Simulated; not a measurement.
# TlBr, PBEsol: a self-consistent calculation at fixed positions

Program: an electronic-structure code (development build), plane waves with its own PAW datasets. The cell is strained, with displaced atoms. It was generated, and needn't be a real material.

## Input

Lengths are in Å, energies in eV and positions fractional. Keys for the starting density, mixing and convergence are left out.

```yaml
crystal:
  lattice:
    - [4.006342, -0.008128, -0.012434]
    - [-0.008128, 4.009283, -0.01307]
    - [-0.012434, -0.01307, 4.021152]
  atoms:
    - { symbol: Tl, position: [0.988666, 0.026577, 0.923676] }
    - { symbol: Br, position: [0.508896, 0.480684, 0.493014] }
kpoints:
  mp_grid: { grid: [5, 5, 5], shift: [0.0, 0.5, 0.0] }
magnetization:
  spin_polarized: false
scf:
  occupations: { method: fermi_dirac, width: 0.1211 }
  lower_state_search: "off"
hamiltonian:
  pseudopotentials: { kind: paw }
  xc: pbesol
basis:
  ecutwfc: 420
```

## Result

- Free energy: -14033.6668 eV per cell, -7016.8334 eV per atom (its zero depends on the PAW datasets)
- Energy extrapolated to zero smearing: -14033.6668 eV per cell
- Valence electrons: 20
- k-points at the start of the run: 63
- Spin: not polarised

Electrons near each atom are the smooth valence density's integral over a sphere (radii in Å: Tl 1.40, Br 1.40). The spheres may overlap, only waves up to 11 Å⁻¹ are summed, and the values aren't ionic charges.

| Atom | Electrons |
|---|---|
| Tl 1 | 11.12 |
| Br 2 | 6.01 |

Long-wave Fourier components of the smooth valence density, as its integral over the cell times exp(-iG·r), in electrons:

| h k l | d, Å | Re | Im |
|---|---|---|---|
| 0 0 1 | 4.021 | 3.51 | 3.88 |
| 0 1 0 | 4.009 | 4.40 | -1.98 |
| 1 0 0 | 4.006 | 4.47 | 0.86 |
| 0 1 -1 | 2.848 | 7.79 | -3.71 |
| 1 0 -1 | 2.847 | 8.55 | -2.84 |
| 1 -1 0 | 2.840 | 8.84 | 1.07 |
| 0 1 1 | 2.830 | 8.67 | 2.41 |
| 1 0 1 | 2.829 | 8.06 | 3.34 |
| 1 1 0 | 2.828 | 8.98 | -0.45 |
| 1 1 -1 | 2.323 | 2.78 | -2.75 |
| 1 -1 1 | 2.320 | 2.36 | 3.46 |
| 1 -1 -1 | 2.319 | 3.46 | -0.88 |
| 1 1 1 | 2.304 | 3.21 | 1.70 |
| 0 0 2 | 2.010 | 2.98 | 3.23 |

This state isn't known to be the ground state.
